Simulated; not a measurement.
# Se4Cl4Hg6, a composed functional: a self-consistent calculation at fixed positions

Program: an electronic-structure code (development build), plane waves with its own PAW datasets. The cell matches entry 1538505 of the Crystallography Open Database, at 1.005 times its volume per atom.

## Input

Lengths are in Å, energies in eV and positions fractional. Keys for the starting density, mixing and convergence are left out.

```yaml
crystal:
  lattice:
    - [-4.537266, 4.537266, 4.537266]
    - [4.537266, -4.537266, 4.537266]
    - [4.537266, 4.537266, -4.537266]
  atoms:
    - { symbol: Se, position: [0.548, 0.548, 0.548] }
    - { symbol: Se, position: [0.5, 0.0, 0.952] }
    - { symbol: Se, position: [0.952, 0.5, 0.0] }
    - { symbol: Se, position: [0.0, 0.952, 0.5] }
    - { symbol: Cl, position: [0.028, 0.028, 0.028] }
    - { symbol: Cl, position: [0.5, 0.0, 0.472] }
    - { symbol: Cl, position: [0.472, 0.5, 0.0] }
    - { symbol: Cl, position: [0.0, 0.472, 0.5] }
    - { symbol: Hg, position: [0.25, 0.555, 0.305] }
    - { symbol: Hg, position: [0.75, 0.945, 0.195] }
    - { symbol: Hg, position: [0.305, 0.25, 0.555] }
    - { symbol: Hg, position: [0.195, 0.75, 0.945] }
    - { symbol: Hg, position: [0.555, 0.305, 0.25] }
    - { symbol: Hg, position: [0.945, 0.195, 0.75] }
kpoints:
  mp_grid: { grid: [3, 3, 3], shift: [0.0, 0.0, 0.0] }
magnetization:
  spin_polarized: false
scf:
  occupations: { method: fermi_dirac, width: 0.1251 }
  lower_state_search: "off"
hamiltonian:
  pseudopotentials: { kind: paw }
  xc: { exchange: slater, correlation: pbe }
basis:
  ecutwfc: 420
```

## Result

- Free energy: -106056.8863 eV per cell, -7575.4919 eV per atom (its zero depends on the PAW datasets)
- Energy extrapolated to zero smearing: -106056.8858 eV per cell
- Valence electrons: 212
- k-points at the start of the run: 4
- Spin: not polarised

Electrons near each atom are the smooth valence density's integral over a sphere (radii in Å: Se 1.40, Cl 1.28, Hg 1.40). The spheres may overlap, only waves up to 11 Å⁻¹ are summed, and the values aren't ionic charges.

| Atom | Electrons |
|---|---|
| Se 1 | 15.00 |
| Se 2 | 15.00 |
| Se 3 | 15.00 |
| Se 4 | 15.00 |
| Cl 5 | 6.07 |
| Cl 6 | 6.07 |
| Cl 7 | 6.07 |
| Cl 8 | 6.07 |
| Hg 9 | 18.56 |
| Hg 10 | 18.56 |
| Hg 11 | 18.56 |
| Hg 12 | 18.56 |
| Hg 13 | 18.56 |
| Hg 14 | 18.56 |

Long-wave Fourier components of the smooth valence density, as its integral over the cell times exp(-iG·r), in electrons:

| h k l | d, Å | Re | Im |
|---|---|---|---|
| 0 0 1 | 6.417 | 0.00 | -15.0 |
| 0 1 0 | 6.417 | 0.00 | -15.0 |
| 0 1 -1 | 6.417 | 0.00 | 15.0 |
| 1 0 0 | 6.417 | 0.00 | -15.0 |
| 1 0 -1 | 6.417 | 0.00 | -15.0 |
| 1 -1 0 | 6.417 | 0.00 | 15.0 |
| 1 1 -1 | 4.537 | -54.5 | 0.00 |
| 1 -1 1 | 4.537 | -54.5 | 0.00 |
| 1 -1 -1 | 4.537 | -54.5 | 0.00 |
| 0 1 1 | 3.705 | 15.9 | 28.5 |
| 0 1 -2 | 3.705 | 15.9 | 28.5 |
| 1 0 1 | 3.705 | 15.9 | 28.5 |
| 1 0 -2 | 3.705 | -15.9 | -28.5 |
| 1 -2 0 | 3.705 | 15.9 | 28.5 |

This state isn't known to be the ground state.
